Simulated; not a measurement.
# Na3PtI, a composed functional: a self-consistent calculation at fixed positions

Program: an electronic-structure code (development build), plane waves with its own PAW datasets. The cell is a known structure type with other elements put in, at an estimated volume. It was generated, and needn't be a real material.

## Input

Lengths are in Å, energies in eV and positions fractional. Keys for the starting density, mixing and convergence are left out.

```yaml
crystal:
  lattice:
    - [4.877468, 0.0, 0.0]
    - [0.0, 4.877468, 0.0]
    - [0.0, 0.0, 4.877468]
  atoms:
    - { symbol: Na, position: [0.5, 0.0, 0.5] }
    - { symbol: Na, position: [0.0, 0.5, 0.5] }
    - { symbol: Na, position: [0.5, 0.5, 0.0] }
    - { symbol: Pt, position: [0.5, 0.5, 0.5] }
    - { symbol: I, position: [0.0, 0.0, 0.0] }
kpoints:
  mp_grid: { grid: [4, 4, 4], shift: [0.5, 0.5, 0.5] }
magnetization:
  spin_polarized: false
scf:
  occupations: { method: fermi_dirac }
  lower_state_search: "off"
hamiltonian:
  pseudopotentials: { kind: paw }
  xc:
    exchange: { pbe: { weight: 1.0, kappa: 1.204, mu: 0.175 } }
    correlation: pbesol
basis:
  ecutwfc: 420
```

## Result

- Free energy: -24412.1699 eV per cell, -4882.4340 eV per atom (its zero depends on the PAW datasets)
- Energy extrapolated to zero smearing: -24412.1699 eV per cell
- Valence electrons: 62
- k-points at the start of the run: 4
- Spin: not polarised

Electrons near each atom are the smooth valence density's integral over a sphere (radii in Å: Na 1.40, Pt 1.40, I 1.40). The spheres may overlap, only waves up to 11 Å⁻¹ are summed, and the values aren't ionic charges.

| Atom | Electrons |
|---|---|
| Na 1 | 8.62 |
| Na 2 | 8.62 |
| Na 3 | 8.62 |
| Pt 4 | 17.27 |
| I 5 | 15.12 |

Long-wave Fourier components of the smooth valence density, as its integral over the cell times exp(-iG·r), in electrons:

| h k l | d, Å | Re | Im |
|---|---|---|---|
| 0 0 1 | 4.878 | -9.07 | 0.00 |
| 0 1 0 | 4.878 | -9.07 | 0.00 |
| 1 0 0 | 4.878 | -9.07 | 0.00 |
| 0 1 1 | 3.449 | 16.8 | 0.00 |
| 0 1 -1 | 3.449 | 16.8 | 0.00 |
| 1 0 1 | 3.449 | 16.8 | 0.00 |
| 1 0 -1 | 3.449 | 16.8 | 0.00 |
| 1 1 0 | 3.449 | 16.8 | 0.00 |
| 1 -1 0 | 3.449 | 16.8 | 0.00 |
| 1 1 1 | 2.816 | 18.6 | 0.00 |
| 1 1 -1 | 2.816 | 18.6 | 0.00 |
| 1 -1 1 | 2.816 | 18.6 | 0.00 |
| 1 -1 -1 | 2.816 | 18.6 | 0.00 |
| 0 0 2 | 2.439 | 35.0 | 0.00 |

This state isn't known to be the ground state.
